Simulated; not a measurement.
# Mn2As2La2, a composed functional: a self-consistent calculation at fixed positions

Program: an electronic-structure code (development build), plane waves with its own PAW datasets. The cell is a known structure type with other elements put in, at an estimated volume. It was generated, and needn't be a real material.

## Input

Lengths are in Å, energies in eV and positions fractional. Keys for the starting density, mixing and convergence are left out.

```yaml
crystal:
  lattice:
    - [4.780982, 0.0, 0.0]
    - [0.0, 4.780982, 0.0]
    - [0.0, 0.0, 6.929788]
  atoms:
    - { symbol: Mn, position: [0.0, 0.0, 0.0] }
    - { symbol: Mn, position: [0.5, 0.5, 0.0] }
    - { symbol: As, position: [0.0, 0.5, 0.758] }
    - { symbol: As, position: [0.5, 0.0, 0.242] }
    - { symbol: La, position: [0.0, 0.0, 0.5] }
    - { symbol: La, position: [0.5, 0.5, 0.5] }
kpoints:
  mp_grid: { grid: [2, 2, 2], shift: [0, 0, 0] }
magnetization:
  spin_polarized: false
scf:
  occupations: { method: fermi_dirac, width: 0.1128 }
hamiltonian:
  pseudopotentials: { kind: paw }
  xc:
    exchange: hjs_pbesol
    correlation: pbesol
    exx: { coeff: 0.305, omega: 0.155 }
basis:
  ecutwfc: 420
```

## Result

The hybrid ran on the mesh above. Its free energy and density were then corrected to a 4×4×3 mesh, by adding the change that a PBEsol run showed between the two meshes.

- Free energy: -29799.8046 eV per cell, -4966.6341 eV per atom (its zero depends on the PAW datasets)
- Valence electrons: 82
- k-points at the start of the run: 6
- Spin: not polarised

Electrons near each atom are the smooth valence density's integral over a sphere (radii in Å: Mn 1.40, As 1.40, La 1.40). The spheres may overlap, only waves up to 11 Å⁻¹ are summed, and the values aren't ionic charges.

| Atom | Electrons |
|---|---|
| Mn 1 | 13.82 |
| Mn 2 | 13.82 |
| As 3 | 14.14 |
| As 4 | 14.14 |
| La 5 | 8.30 |
| La 6 | 8.30 |

Long-wave Fourier components of the smooth valence density, as its integral over the cell times exp(-iG·r), in electrons:

| h k l | d, Å | Re | Im |
|---|---|---|---|
| 0 0 1 | 6.930 | 11.5 | 0.00 |
| 0 1 1 | 3.935 | 0.00 | -23.4 |
| 0 1 -1 | 3.935 | 0.00 | 23.4 |
| 1 0 1 | 3.935 | 0.00 | 23.4 |
| 1 0 -1 | 3.935 | 0.00 | -23.4 |
| 0 0 2 | 3.465 | 10.6 | 0.00 |
| 1 1 0 | 3.381 | 9.78 | 0.00 |
| 1 -1 0 | 3.381 | 9.78 | 0.00 |
| 1 1 1 | 3.038 | 11.8 | 0.00 |
| 1 1 -1 | 3.038 | 11.8 | 0.00 |
| 1 -1 1 | 3.038 | 11.8 | 0.00 |
| 1 -1 -1 | 3.038 | 11.8 | 0.00 |
| 0 1 2 | 2.806 | 0.00 | -1.62 |
| 0 1 -2 | 2.806 | 0.00 | 1.62 |

This state isn't known to be the ground state.
